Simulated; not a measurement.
# Os2Sr2As2, r2SCAN +U with spin-orbit coupling: a self-consistent calculation at fixed positions

Program: an electronic-structure code (development build), plane waves with its own PAW datasets. The cell is a known structure type with other elements put in, at an estimated volume. It was generated, and needn't be a real material.

## Input

Lengths are in Å, energies in eV and positions fractional. Keys for the starting density, mixing and convergence are left out.

```yaml
crystal:
  lattice:
    - [2.207323, 3.823196, 0.0]
    - [-2.207323, 3.823196, 0.0]
    - [0.0, 0.0, 8.216988]
  atoms:
    - { symbol: Os, position: [0.0, 0.0, 0.0], spin: 2, spin_axis: [0.0, 0.0, 1.0] }
    - { symbol: Os, position: [0.0, 0.0, 0.5], spin: 2, spin_axis: [0.0, 0.0, 1.0] }
    - { symbol: Sr, position: [0.3333, 0.3334, 0.25] }
    - { symbol: Sr, position: [0.6666, 0.6667, 0.75] }
    - { symbol: As, position: [0.3333, 0.3334, 0.75] }
    - { symbol: As, position: [0.6666, 0.6667, 0.25] }
kpoints:
  mp_grid: { grid: [5, 5, 3], shift: [0.0, 0.0, 0.0] }
magnetization:
  noncollinear: true
  spin_orbit: true
scf:
  occupations: { method: cold, width: 0.0161 }
hamiltonian:
  pseudopotentials: { kind: paw_fr }
  xc: r2scan
  hubbard:
    projectors: all-electron-ortho-atomic
    sites: [{ species: Os, l: d, u_eff: 3.56 }]
basis:
  ecutwfc: 500
```

## Result

- Free energy: -39558.6523 eV per cell, -6593.1087 eV per atom (its zero depends on the PAW datasets)
- Energy extrapolated to zero smearing: -39558.6523 eV per cell
- Valence electrons: 82
- k-points at the start of the run: 30
- Spin: spinor wavefunctions
- Total spin moment of the cell: about (0.0, 0.0, 5.5) μB

Electrons near each atom are the smooth valence density's integral over a sphere (radii in Å: Os 1.40, Sr 1.40, As 1.40). The spheres may overlap, only waves up to 11 Å⁻¹ are summed, and the values aren't ionic charges. The spin moments are the program's own, under a smooth weight round each atom that overlaps its neighbours', so an atom can show some of a neighbour's spin and they needn't add up to the total.

| Atom | Electrons | Spin moment (x, y, z), μB |
|---|---|---|
| Os 1 | 14.39 | 0.00, 0.00, 1.94 |
| Os 2 | 14.39 | 0.00, 0.00, 1.94 |
| Sr 3 | 8.46 | 0.00, 0.00, -0.02 |
| Sr 4 | 8.46 | 0.00, 0.00, -0.02 |
| As 5 | 14.24 | 0.00, 0.00, -0.07 |
| As 6 | 14.24 | 0.00, 0.00, -0.07 |

Eigenvalues of the Hubbard occupation matrices (spin and orbital together):

- Os 1 5d: 0.04 0.08 0.09 0.94 0.96 0.96 0.97 0.98 0.98 0.99
- Os 2 5d: 0.04 0.08 0.09 0.94 0.96 0.96 0.97 0.98 0.98 0.99

Long-wave Fourier components of the smooth valence density, as its integral over the cell times exp(-iG·r), in electrons:

| h k l | d, Å | Re | Im |
|---|---|---|---|
| 0 0 2 | 4.109 | -13.5 | 0.00 |
| 1 1 0 | 3.823 | 4.74 | 0.00 |
| 0 1 0 | 3.823 | 4.73 | 0.01 |
| 1 0 0 | 3.823 | 4.73 | -0.01 |
| 1 1 1 | 3.466 | -9.65 | 0.00 |
| 1 1 -1 | 3.466 | 9.65 | 0.00 |
| 0 1 1 | 3.466 | 9.65 | 0.00 |
| 0 1 -1 | 3.466 | -9.65 | 0.00 |
| 1 0 1 | 3.466 | 9.65 | 0.00 |
| 1 0 -1 | 3.466 | -9.65 | 0.00 |
| 1 1 2 | 2.799 | 30.8 | 0.00 |
| 1 1 -2 | 2.799 | 30.8 | 0.00 |
| 0 1 2 | 2.799 | 30.8 | 0.00 |
| 0 1 -2 | 2.799 | 30.8 | 0.00 |

This state isn't known to be the ground state.
